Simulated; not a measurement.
# P3Ag3YCa2, PBE: a self-consistent calculation at fixed positions

Program: an electronic-structure code (development build), plane waves with its own PAW datasets. The cell is a crystal's, with a point defect. It was generated, and needn't be a real material.

## Input

Lengths are in Å, energies in eV and positions fractional. Keys for the starting density, mixing and convergence are left out.

```yaml
crystal:
  lattice:
    - [7.190231, 0.122007, -0.042084]
    - [-3.489454, 5.984427, -0.226067]
    - [-0.024934, -0.169055, 4.190924]
  atoms:
    - { symbol: P, position: [0.332908, 0.652329, 0.011778] }
    - { symbol: P, position: [0.686501, 0.349108, 0.001682] }
    - { symbol: Ag, position: [0.227348, 0.976353, 0.992923] }
    - { symbol: Ag, position: [0.751347, 0.750637, 0.985301] }
    - { symbol: Ag, position: [0.024625, 0.273398, 0.046878] }
    - { symbol: "Y", position: [0.590324, 0.000811, 0.523896] }
    - { symbol: Ca, position: [0.435451, 0.423706, 0.48532] }
    - { symbol: Ca, position: [0.010995, 0.600061, 0.475651] }
    - { symbol: P, position: [0.998363, 0.010997, 0.53015] }
kpoints:
  mp_grid: { grid: [3, 3, 4], shift: [0.5, 0.0, 0.5] }
magnetization:
  spin_polarized: false
scf:
  occupations: { method: gaussian, width: 0.0796 }
  lower_state_search: "off"
hamiltonian:
  pseudopotentials: { kind: paw }
  xc: pbe
total_charge: -1
basis:
  ecutwfc: 420
```

## Result

- Free energy: -32514.8567 eV per cell, -3612.7619 eV per atom (its zero depends on the PAW datasets)
- Energy extrapolated to zero smearing: -32514.8450 eV per cell
- Valence electrons: 104
- k-points at the start of the run: 18
- Spin: not polarised

Electrons near each atom are the smooth valence density's integral over a sphere (radii in Å: P 1.39, Ag 1.40, Y 1.40, Ca 1.40). The spheres may overlap, only waves up to 11 Å⁻¹ are summed, and the values aren't ionic charges.

| Atom | Electrons |
|---|---|
| P 1 | 4.61 |
| P 2 | 4.56 |
| Ag 3 | 18.14 |
| Ag 4 | 18.19 |
| Ag 5 | 18.22 |
| Y 6 | 8.93 |
| Ca 7 | 8.59 |
| Ca 8 | 8.63 |
| P 9 | 4.54 |

Long-wave Fourier components of the smooth valence density, as its integral over the cell times exp(-iG·r), in electrons:

| h k l | d, Å | Re | Im |
|---|---|---|---|
| 1 0 0 | 6.267 | 13.1 | -1.30 |
| 1 -1 0 | 6.083 | 11.0 | 0.09 |
| 0 1 0 | 6.028 | 8.41 | 3.47 |
| 0 0 1 | 4.180 | 26.8 | -2.71 |
| 2 -1 0 | 3.593 | -13.1 | 14.9 |
| 0 1 -1 | 3.573 | 16.2 | -1.92 |
| 1 0 -1 | 3.562 | 17.8 | 2.40 |
| 1 1 0 | 3.559 | -12.9 | -14.7 |
| 1 -1 1 | 3.499 | 17.1 | 1.09 |
| 1 -2 0 | 3.458 | -16.9 | -17.0 |
| 1 0 1 | 3.399 | 13.0 | -6.63 |
| 1 -1 -1 | 3.394 | 9.56 | -1.39 |
| 0 1 1 | 3.312 | 6.46 | 5.91 |
| 2 0 0 | 3.133 | -1.47 | -8.64 |

This state isn't known to be the ground state.
